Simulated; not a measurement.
# KF3Co, r2SCANh: a self-consistent calculation at fixed positions

Program: an electronic-structure code (development build), plane waves with its own PAW datasets. The cell is strained, with displaced atoms. It was generated, and needn't be a real material.

## Input

Lengths are in Å, energies in eV and positions fractional. Keys for the starting density, mixing and convergence are left out.

```yaml
crystal:
  lattice:
    - [3.989217, 0.149074, -0.035009]
    - [0.149074, 3.961163, -0.002917]
    - [-0.035009, -0.002917, 4.238358]
  atoms:
    - { symbol: K, position: [0.00513, 0.9968, 0.028289] }
    - { symbol: F, position: [0.004545, 0.467781, 0.482641] }
    - { symbol: F, position: [0.488492, 0.984811, 0.503447] }
    - { symbol: F, position: [0.520097, 0.505892, 0.971441] }
    - { symbol: Co, position: [0.504479, 0.466338, 0.497278], spin: 3.0 }
kpoints:
  mp_grid: { grid: [3, 3, 3], shift: [0, 0, 0] }
magnetization:
  spin_polarized: true
scf:
  occupations: { method: cold, width: 0.1489 }
hamiltonian:
  pseudopotentials: { kind: paw }
  xc: r2scanh
basis:
  ecutwfc: 500
```

## Result

The hybrid ran on the mesh above. Its free energy and density were then corrected to a 5×5×4 mesh, by adding the change that an r2SCAN run showed between the two meshes.

- Free energy: -9106.4191 eV per cell, -1821.2838 eV per atom (its zero depends on the PAW datasets)
- Valence electrons: 47
- k-points at the start of the run: 14
- Spin: collinear
- Total spin moment of the cell: about 3.0 μB

Electrons near each atom are the smooth valence density's integral over a sphere (radii in Å: K 1.40, F 0.96, Co 1.39). The spheres may overlap, only waves up to 11 Å⁻¹ are summed, and the values aren't ionic charges. The spin moments are the program's own, from other spheres that don't overlap.

| Atom | Electrons | Spin moment, μB |
|---|---|---|
| K 1 | 7.83 | 0.00 |
| F 2 | 6.78 | 0.06 |
| F 3 | 6.79 | 0.06 |
| F 4 | 6.75 | 0.06 |
| Co 5 | 16.53 | 2.59 |

Long-wave Fourier components of the smooth valence density, as its integral over the cell times exp(-iG·r), in electrons:

| h k l | d, Å | Re | Im |
|---|---|---|---|
| 0 0 1 | 4.238 | -14.1 | -0.80 |
| 1 0 0 | 3.980 | -13.8 | 0.35 |
| 0 1 0 | 3.953 | -13.4 | -3.20 |
| 1 0 -1 | 2.926 | 12.0 | 3.09 |
| 1 1 0 | 2.916 | 11.6 | -0.57 |
| 0 1 -1 | 2.891 | 11.5 | 4.37 |
| 0 1 1 | 2.890 | 11.0 | 2.49 |
| 1 0 1 | 2.877 | 11.5 | -1.60 |
| 1 -1 0 | 2.705 | 10.9 | -2.19 |
| 1 1 -1 | 2.417 | 7.06 | -1.59 |
| 1 1 1 | 2.388 | 7.15 | -0.83 |
| 1 -1 -1 | 2.292 | 6.70 | 0.41 |
| 1 -1 1 | 2.269 | 6.81 | 1.18 |
| 0 0 2 | 2.119 | 25.5 | 1.47 |

This state isn't known to be the ground state. A hybrid can settle in a wrong state on a partly filled d or f shell, so these values are doubtful.
